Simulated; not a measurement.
# K2ScF6Na, PBE: a self-consistent calculation at fixed positions

Program: an electronic-structure code (development build), plane waves with its own PAW datasets. The cell is strained, with displaced atoms. It was generated, and needn't be a real material.

## Input

Lengths are in Å, energies in eV and positions fractional. Keys for the starting density, mixing and convergence are left out.

```yaml
crystal:
  lattice:
    - [0.128931, 4.126466, 4.309225]
    - [4.413767, 0.118923, 4.319233]
    - [4.302078, 4.024785, 0.230612]
  atoms:
    - { symbol: K, position: [0.260126, 0.258706, 0.183026] }
    - { symbol: K, position: [0.750591, 0.749402, 0.748395] }
    - { symbol: Sc, position: [0.976683, 0.979513, 0.04546] }
    - { symbol: F, position: [0.74888, 0.222631, 0.26332] }
    - { symbol: F, position: [0.211673, 0.78295, 0.254799] }
    - { symbol: F, position: [0.223922, 0.773561, 0.752017] }
    - { symbol: F, position: [0.778635, 0.210388, 0.750395] }
    - { symbol: F, position: [0.248808, 0.2249, 0.745563] }
    - { symbol: F, position: [0.777369, 0.740153, 0.248564] }
    - { symbol: Na, position: [0.45512, 0.517962, 0.510659] }
kpoints:
  mp_grid: { grid: [4, 4, 4], shift: [0.5, 0.5, 0.0] }
magnetization:
  spin_polarized: false
scf:
  occupations: { method: fermi_dirac }
  lower_state_search: "off"
hamiltonian:
  pseudopotentials: { kind: paw }
  xc: pbe
basis:
  ecutwfc: 420
```

## Result

- Free energy: -11563.1321 eV per cell, -1156.3132 eV per atom (its zero depends on the PAW datasets)
- Energy extrapolated to zero smearing: -11563.1321 eV per cell
- Valence electrons: 80
- k-points at the start of the run: 32
- Spin: not polarised

Electrons near each atom are the smooth valence density's integral over a sphere (radii in Å: K 1.40, Sc 1.40, F 0.96, Na 1.40). The spheres may overlap, only waves up to 11 Å⁻¹ are summed, and the values aren't ionic charges.

| Atom | Electrons |
|---|---|
| K 1 | 7.83 |
| K 2 | 7.83 |
| Sc 3 | 10.76 |
| F 4 | 6.73 |
| F 5 | 6.81 |
| F 6 | 6.72 |
| F 7 | 6.73 |
| F 8 | 6.72 |
| F 9 | 6.77 |
| Na 10 | 8.74 |

Long-wave Fourier components of the smooth valence density, as its integral over the cell times exp(-iG·r), in electrons:

| h k l | d, Å | Re | Im |
|---|---|---|---|
| 1 1 1 | 4.990 | 0.81 | -1.05 |
| 1 0 0 | 4.800 | 5.31 | -0.89 |
| 0 1 0 | 4.798 | 5.83 | 2.00 |
| 0 0 1 | 4.638 | 2.10 | -1.01 |
| 0 1 1 | 4.288 | 15.0 | -2.84 |
| 1 1 0 | 4.189 | 14.8 | 5.66 |
| 1 0 1 | 4.012 | 15.2 | -2.21 |
| 1 2 1 | 3.085 | 12.3 | 0.25 |
| 2 1 1 | 2.978 | 11.6 | 5.74 |
| 1 1 2 | 2.932 | 10.1 | 2.28 |
| 1 -1 0 | 2.927 | 12.4 | -0.39 |
| 1 0 -1 | 2.916 | 10.1 | 2.65 |
| 0 1 -1 | 2.823 | 10.4 | -0.82 |
| 1 2 2 | 2.620 | -0.56 | 0.70 |

This state isn't known to be the ground state.
